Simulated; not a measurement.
# P8Sn4, PBE with spin-orbit coupling: a self-consistent calculation at fixed positions

Program: an electronic-structure code (development build), plane waves with its own PAW datasets. The cell is a known structure type with other elements put in, at an estimated volume. It was generated, and needn't be a real material.

## Input

Lengths are in Å, energies in eV and positions fractional. Keys for the starting density, mixing and convergence are left out.

```yaml
crystal:
  lattice:
    - [5.984008, 0.0, 0.0]
    - [0.0, 5.984008, 0.0]
    - [0.0, 0.0, 5.984008]
  atoms:
    - { symbol: P, position: [0.39047, 0.39047, 0.39047] }
    - { symbol: P, position: [0.10953, 0.60953, 0.89047] }
    - { symbol: P, position: [0.89047, 0.10953, 0.60953] }
    - { symbol: P, position: [0.60953, 0.89047, 0.10953] }
    - { symbol: P, position: [0.60953, 0.60953, 0.60953] }
    - { symbol: P, position: [0.89047, 0.39047, 0.10953] }
    - { symbol: P, position: [0.10953, 0.89047, 0.39047] }
    - { symbol: P, position: [0.39047, 0.10953, 0.89047] }
    - { symbol: Sn, position: [0.0, 0.0, 0.0] }
    - { symbol: Sn, position: [0.5, 0.0, 0.5] }
    - { symbol: Sn, position: [0.5, 0.5, 0.0] }
    - { symbol: Sn, position: [0.0, 0.5, 0.5] }
kpoints:
  mp_grid: { grid: [3, 3, 3], shift: [0.5, 0.5, 0.5] }
magnetization:
  noncollinear: true
  spin_orbit: true
scf:
  occupations: { method: fermi_dirac, width: 0.0693 }
hamiltonian:
  pseudopotentials: { kind: paw_fr }
  xc: pbe
basis:
  ecutwfc: 420
```

## Result

- Free energy: -30147.7553 eV per cell, -2512.3129 eV per atom (its zero depends on the PAW datasets)
- Energy extrapolated to zero smearing: -30147.7451 eV per cell
- Valence electrons: 96
- k-points at the start of the run: 4
- Spin: spinor wavefunctions, with every site's spin moment under 0.01 μB

Electrons near each atom are the smooth valence density's integral over a sphere (radii in Å: P 1.39, Sn 1.40). The spheres may overlap, only waves up to 11 Å⁻¹ are summed, and the values aren't ionic charges.

| Atom | Electrons |
|---|---|
| P 1 | 4.78 |
| P 2 | 4.78 |
| P 3 | 4.78 |
| P 4 | 4.78 |
| P 5 | 4.78 |
| P 6 | 4.78 |
| P 7 | 4.78 |
| P 8 | 4.78 |
| Sn 9 | 12.58 |
| Sn 10 | 12.58 |
| Sn 11 | 12.58 |
| Sn 12 | 12.58 |

Long-wave Fourier components of the smooth valence density, as its integral over the cell times exp(-iG·r), in electrons:

| h k l | d, Å | Re | Im |
|---|---|---|---|
| 1 1 1 | 3.455 | 27.8 | 0.00 |
| 1 1 -1 | 3.455 | 27.8 | 0.00 |
| 1 -1 1 | 3.455 | 27.8 | 0.00 |
| 1 -1 -1 | 3.455 | 27.8 | 0.00 |
| 0 0 2 | 2.992 | 35.3 | 0.00 |
| 0 2 0 | 2.992 | 35.3 | 0.00 |
| 2 0 0 | 2.992 | 35.3 | 0.00 |
| 0 2 1 | 2.676 | 6.80 | 0.00 |
| 0 2 -1 | 2.676 | -6.80 | 0.00 |
| 1 0 2 | 2.676 | 6.80 | 0.00 |
| 1 0 -2 | 2.676 | -6.80 | 0.00 |
| 2 1 0 | 2.676 | 6.80 | 0.00 |
| 2 -1 0 | 2.676 | -6.80 | 0.00 |
| 1 1 2 | 2.443 | -3.95 | 0.00 |

This state isn't known to be the ground state.
